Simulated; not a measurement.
# Sc6Sb2Cr, r2SCAN: a self-consistent calculation at fixed positions

Program: an electronic-structure code (development build), plane waves with its own PAW datasets. The cell is a known structure type with other elements put in, then strained and with its atoms displaced. It was generated, and needn't be a real material.

## Input

Lengths are in Å, energies in eV and positions fractional. Keys for the starting density, mixing and convergence are left out.

```yaml
crystal:
  lattice:
    - [4.012522, 6.851734, 0.189974]
    - [-3.864637, 6.766352, 0.204462]
    - [-0.007518, 0.118171, 3.830185]
  atoms:
    - { symbol: Sc, position: [0.227256, 0.76718, 0.033822] }
    - { symbol: Sc, position: [0.804974, 0.987914, 0.008392] }
    - { symbol: Sc, position: [0.027449, 0.208046, 0.016607] }
    - { symbol: Sb, position: [0.360881, 0.328005, 0.939667] }
    - { symbol: Sb, position: [0.642498, 0.693097, 0.00295] }
    - { symbol: Sc, position: [0.613174, 0.393717, 0.503571] }
    - { symbol: Sc, position: [0.411107, 0.992862, 0.447214] }
    - { symbol: Sc, position: [0.998115, 0.620459, 0.499675] }
    - { symbol: Cr, position: [0.991956, 0.98371, 0.480622] }
kpoints:
  mp_grid: { grid: [3, 3, 5], shift: [0.0, 0.5, 0.5] }
magnetization:
  spin_polarized: false
scf:
  occupations: { method: fermi_dirac, width: 0.0285 }
  lower_state_search: "off"
hamiltonian:
  pseudopotentials: { kind: paw }
  xc: r2scan
basis:
  ecutwfc: 500
```

## Result

- Free energy: -29227.6786 eV per cell, -3247.5198 eV per atom (its zero depends on the PAW datasets)
- Energy extrapolated to zero smearing: -29227.6722 eV per cell
- Valence electrons: 110
- k-points at the start of the run: 23
- Spin: not polarised

Electrons near each atom are the smooth valence density's integral over a sphere (radii in Å: Sc 1.40, Sb 1.40, Cr 1.40). The spheres may overlap, only waves up to 11 Å⁻¹ are summed, and the values aren't ionic charges.

| Atom | Electrons |
|---|---|
| Sc 1 | 9.67 |
| Sc 2 | 9.81 |
| Sc 3 | 9.53 |
| Sb 4 | 13.29 |
| Sb 5 | 13.32 |
| Sc 6 | 9.41 |
| Sc 7 | 9.45 |
| Sc 8 | 9.41 |
| Cr 9 | 13.68 |

Long-wave Fourier components of the smooth valence density, as its integral over the cell times exp(-iG·r), in electrons:

| h k l | d, Å | Re | Im |
|---|---|---|---|
| 1 0 0 | 6.881 | 4.39 | 0.00 |
| 1 1 0 | 6.798 | 8.75 | 3.60 |
| 0 1 0 | 6.751 | 10.3 | 4.18 |
| 2 1 0 | 3.966 | 18.2 | 7.11 |
| 1 -1 0 | 3.938 | 20.2 | -4.02 |
| 1 2 0 | 3.892 | 15.1 | -4.52 |
| 0 0 1 | 3.825 | 9.90 | -2.67 |
| 2 0 0 | 3.440 | 11.7 | 0.81 |
| 1 1 1 | 3.422 | -10.6 | -4.30 |
| 2 2 0 | 3.399 | 1.82 | 6.73 |
| 1 0 1 | 3.381 | -7.62 | -5.13 |
| 0 1 1 | 3.377 | 0.12 | -6.02 |
| 0 2 0 | 3.376 | -0.09 | 3.34 |
| 1 0 -1 | 3.307 | -8.47 | 0.40 |

This state isn't known to be the ground state.
